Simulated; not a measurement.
# NiSnAu6, a composed functional: a self-consistent calculation at fixed positions

Program: an electronic-structure code (development build), plane waves with its own PAW datasets. The cell is a known structure type with other elements put in, at an estimated volume. It was generated, and needn't be a real material.

## Input

Lengths are in Å, energies in eV and positions fractional. Keys for the starting density, mixing and convergence are left out.

```yaml
crystal:
  lattice:
    - [2.898485, 5.02032, 0.0]
    - [-2.898485, 5.02032, 0.0]
    - [-2.898485, 1.673436, 5.161992]
  atoms:
    - { symbol: Ni, position: [0.5, 0.0, 0.5] }
    - { symbol: Sn, position: [0.0, 0.0, 0.0] }
    - { symbol: Au, position: [0.421, 0.56, 0.249] }
    - { symbol: Au, position: [0.019, 0.172, 0.249] }
    - { symbol: Au, position: [0.809, 0.77, 0.249] }
    - { symbol: Au, position: [0.579, 0.44, 0.751] }
    - { symbol: Au, position: [0.981, 0.828, 0.751] }
    - { symbol: Au, position: [0.191, 0.23, 0.751] }
kpoints:
  mp_grid: { grid: [2, 3, 2], shift: [0, 0, 0] }
magnetization:
  spin_polarized: false
scf:
  occupations: { method: gaussian, width: 0.1292 }
hamiltonian:
  pseudopotentials: { kind: paw }
  xc:
    exchange: pbe
    correlation: pbe
    exx: { coeff: 0.23, omega: 0.244 }
basis:
  ecutwfc: 420
```

## Result

The hybrid ran on the mesh above. Its free energy and density were then corrected to a 4×4×4 mesh, by adding the change that a PBE run showed between the two meshes.

- Free energy: -90767.0792 eV per cell, -11345.8849 eV per atom (its zero depends on the PAW datasets)
- Valence electrons: 146
- k-points at the start of the run: 8
- Spin: not polarised

Electrons near each atom are the smooth valence density's integral over a sphere (radii in Å: Ni 1.38, Sn 1.40, Au 1.40). The spheres may overlap, only waves up to 11 Å⁻¹ are summed, and the values aren't ionic charges.

| Atom | Electrons |
|---|---|
| Ni 1 | 17.50 |
| Sn 2 | 14.57 |
| Au 3 | 18.06 |
| Au 4 | 18.07 |
| Au 5 | 18.07 |
| Au 6 | 18.06 |
| Au 7 | 18.07 |
| Au 8 | 18.07 |

Long-wave Fourier components of the smooth valence density, as its integral over the cell times exp(-iG·r), in electrons:

| h k l | d, Å | Re | Im |
|---|---|---|---|
| 0 0 1 | 5.162 | -4.28 | 0.00 |
| 0 1 1 | 4.776 | 9.69 | 0.00 |
| 1 0 0 | 4.776 | 9.68 | 0.00 |
| 1 1 0 | 4.776 | 9.68 | 0.00 |
| 0 1 0 | 4.212 | 16.1 | 0.00 |
| 1 1 1 | 4.212 | 16.1 | 0.00 |
| 1 0 -1 | 4.212 | 16.1 | 0.00 |
| 0 1 2 | 3.066 | 30.0 | 0.00 |
| 1 0 1 | 3.066 | 30.0 | 0.00 |
| 1 1 -1 | 3.066 | 30.0 | 0.00 |
| 1 2 1 | 2.898 | -8.86 | 0.00 |
| 1 -1 -1 | 2.898 | -8.86 | 0.00 |
| 2 1 0 | 2.898 | -8.85 | 0.00 |
| 1 1 2 | 2.636 | -15.6 | 0.00 |

This state isn't known to be the ground state.
